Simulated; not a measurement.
# W2Fe2O8, PBE: a self-consistent calculation at fixed positions

Program: an electronic-structure code (development build), plane waves with its own PAW datasets. The cell is strained, with displaced atoms. It was generated, and needn't be a real material.

## Input

Lengths are in Å, energies in eV and positions fractional. Keys for the starting density, mixing and convergence are left out.

```yaml
crystal:
  lattice:
    - [4.758267, 0.007184, 0.106033]
    - [0.008645, 5.79162, -0.000822]
    - [0.103881, -0.000725, 4.909412]
  atoms:
    - { symbol: W, position: [0.029146, 0.206611, 0.277528] }
    - { symbol: W, position: [0.00257, 0.851691, 0.726203] }
    - { symbol: Fe, position: [0.51421, 0.342654, 0.770567] }
    - { symbol: Fe, position: [0.510257, 0.698602, 0.264517] }
    - { symbol: O, position: [0.253981, 0.11306, 0.540696] }
    - { symbol: O, position: [0.802796, 0.11602, 0.933505] }
    - { symbol: O, position: [0.79463, 0.86106, 0.443626] }
    - { symbol: O, position: [0.176763, 0.903077, 0.094112] }
    - { symbol: O, position: [0.250357, 0.385694, 0.070377] }
    - { symbol: O, position: [0.73, 0.401057, 0.392707] }
    - { symbol: O, position: [0.77596, 0.59174, 0.868122] }
    - { symbol: O, position: [0.25881, 0.646334, 0.607968] }
kpoints:
  mp_grid: { grid: [4, 3, 4], shift: [0.0, 0.0, 0.0] }
magnetization:
  spin_polarized: false
scf:
  occupations: { method: fermi_dirac }
  lower_state_search: "off"
hamiltonian:
  pseudopotentials: { kind: paw }
  xc: pbe
basis:
  ecutwfc: 420
```

## Result

- Free energy: -34266.5441 eV per cell, -2855.5453 eV per atom (its zero depends on the PAW datasets)
- Energy extrapolated to zero smearing: -34266.4061 eV per cell
- Valence electrons: 108
- k-points at the start of the run: 26
- Spin: not polarised

Electrons near each atom are the smooth valence density's integral over a sphere (radii in Å: W 1.40, Fe 1.40, O 0.95). The spheres may overlap, only waves up to 11 Å⁻¹ are summed, and the values aren't ionic charges.

| Atom | Electrons |
|---|---|
| W 1 | 13.50 |
| W 2 | 13.70 |
| Fe 3 | 15.78 |
| Fe 4 | 15.56 |
| O 5 | 5.83 |
| O 6 | 5.69 |
| O 7 | 5.87 |
| O 8 | 5.71 |
| O 9 | 5.79 |
| O 10 | 5.69 |
| O 11 | 5.63 |
| O 12 | 5.78 |

Long-wave Fourier components of the smooth valence density, as the integral over the cell of the density times exp(-iG·r), in electrons:

| h k l | d, Å | Re | Im |
|---|---|---|---|
| 0 1 0 | 5.792 | -2.91 | 0.55 |
| 0 0 1 | 4.906 | -3.48 | 0.37 |
| 1 0 0 | 4.755 | -1.48 | 0.09 |
| 0 1 -1 | 3.744 | -6.60 | -3.28 |
| 0 1 1 | 3.743 | 2.20 | -6.99 |
| 1 1 0 | 3.680 | 20.4 | -4.39 |
| 1 -1 0 | 3.670 | 23.4 | -2.90 |
| 1 0 1 | 3.491 | -2.49 | 0.15 |
| 1 0 -1 | 3.343 | 2.89 | 0.13 |
| 1 1 1 | 2.992 | -29.9 | 10.6 |
| 1 -1 1 | 2.987 | 28.4 | 0.62 |
| 1 1 -1 | 2.898 | 33.1 | -2.82 |
| 0 2 0 | 2.896 | -16.7 | 6.53 |
| 1 -1 -1 | 2.892 | -30.3 | 0.03 |

This state isn't known to be the ground state. Spin polarisation was switched off, and a magnetic state may lie much lower.
